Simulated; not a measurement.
# Nd2Cr2As2O2, a composed functional +U: a self-consistent calculation at fixed positions

Program: an electronic-structure code (development build), plane waves with its own PAW datasets. The cell matches entry 4336804 of the Crystallography Open Database, at 0.983 times its volume per atom.

## Input

Lengths are in Å, energies in eV and positions fractional. Keys for the starting density, mixing and convergence are left out.

```yaml
crystal:
  lattice:
    - [3.947764, 0.0, 0.0]
    - [0.0, 3.947764, 0.0]
    - [0.0, 0.0, 8.826286]
  atoms:
    - { symbol: Nd, position: [0.25, 0.25, 0.1346] }
    - { symbol: Nd, position: [0.75, 0.75, 0.8654] }
    - { symbol: Cr, position: [0.75, 0.25, 0.5] }
    - { symbol: Cr, position: [0.25, 0.75, 0.5] }
    - { symbol: As, position: [0.25, 0.25, 0.6688] }
    - { symbol: As, position: [0.75, 0.75, 0.3312] }
    - { symbol: O, position: [0.75, 0.25, 0.0] }
    - { symbol: O, position: [0.25, 0.75, 0.0] }
kpoints:
  mp_grid: { grid: [5, 5, 2], shift: [0.5, 0.5, 0.0] }
magnetization:
  spin_polarized: false
scf:
  occupations: { method: fermi_dirac }
hamiltonian:
  pseudopotentials: { kind: paw }
  xc: { exchange: { rpw86: 0.65, pbe: 0.35 }, correlation: lda }
  hubbard:
    projectors: all-electron-ortho-atomic
    sites:
      - { species: Cr, l: d, u_eff: 4.87 }
      - { species: Nd, l: f, u_eff: 4.78 }
basis:
  ecutwfc: 420
```

## Result

- Free energy: -32689.9508 eV per cell, -4086.2438 eV per atom (its zero depends on the PAW datasets)
- Energy extrapolated to zero smearing: -32689.8188 eV per cell
- Valence electrons: 98
- k-points at the start of the run: 26 (the crystal's symmetry wasn't imposed)
- Spin: not polarised

Electrons near each atom are the smooth valence density's integral over a sphere (radii in Å: Nd 1.40, Cr 1.40, As 1.40, O 0.95). The spheres may overlap, only waves up to 11 Å⁻¹ are summed, and the values aren't ionic charges.

| Atom | Electrons |
|---|---|
| Nd 1 | 11.64 |
| Nd 2 | 11.64 |
| Cr 3 | 13.51 |
| Cr 4 | 13.51 |
| As 5 | 14.41 |
| As 6 | 14.41 |
| O 7 | 5.80 |
| O 8 | 5.80 |

Eigenvalues of the Hubbard occupation matrices (for one spin):

- Nd 1 4f: 0.01 0.01 0.01 0.01 0.03 0.59 0.99
- Nd 2 4f: 0.01 0.01 0.01 0.01 0.03 0.59 0.99
- Cr 3 3d: 0.14 0.15 0.70 0.78 0.83
- Cr 4 3d: 0.14 0.15 0.70 0.78 0.83

Long-wave Fourier components of the smooth valence density, as its integral over the cell times exp(-iG·r), in electrons:

| h k l | d, Å | Re | Im |
|---|---|---|---|
| 0 0 1 | 8.826 | -12.0 | 0.00 |
| 0 0 2 | 4.413 | 18.5 | 0.00 |
| 0 1 1 | 3.604 | 7.62 | 0.00 |
| 0 1 -1 | 3.604 | -7.61 | 0.00 |
| 1 0 1 | 3.604 | 7.82 | 0.00 |
| 1 0 -1 | 3.604 | -7.83 | 0.00 |
| 0 1 2 | 2.942 | -29.7 | 0.00 |
| 0 1 -2 | 2.942 | 29.8 | 0.00 |
| 1 0 2 | 2.942 | -29.9 | 0.00 |
| 1 0 -2 | 2.942 | 29.9 | 0.00 |
| 0 0 3 | 2.942 | -0.12 | 0.00 |
| 1 1 0 | 2.792 | -4.51 | 0.00 |
| 1 -1 0 | 2.792 | 4.51 | 0.00 |
| 1 1 1 | 2.662 | -7.28 | 0.00 |

This state isn't known to be the ground state.
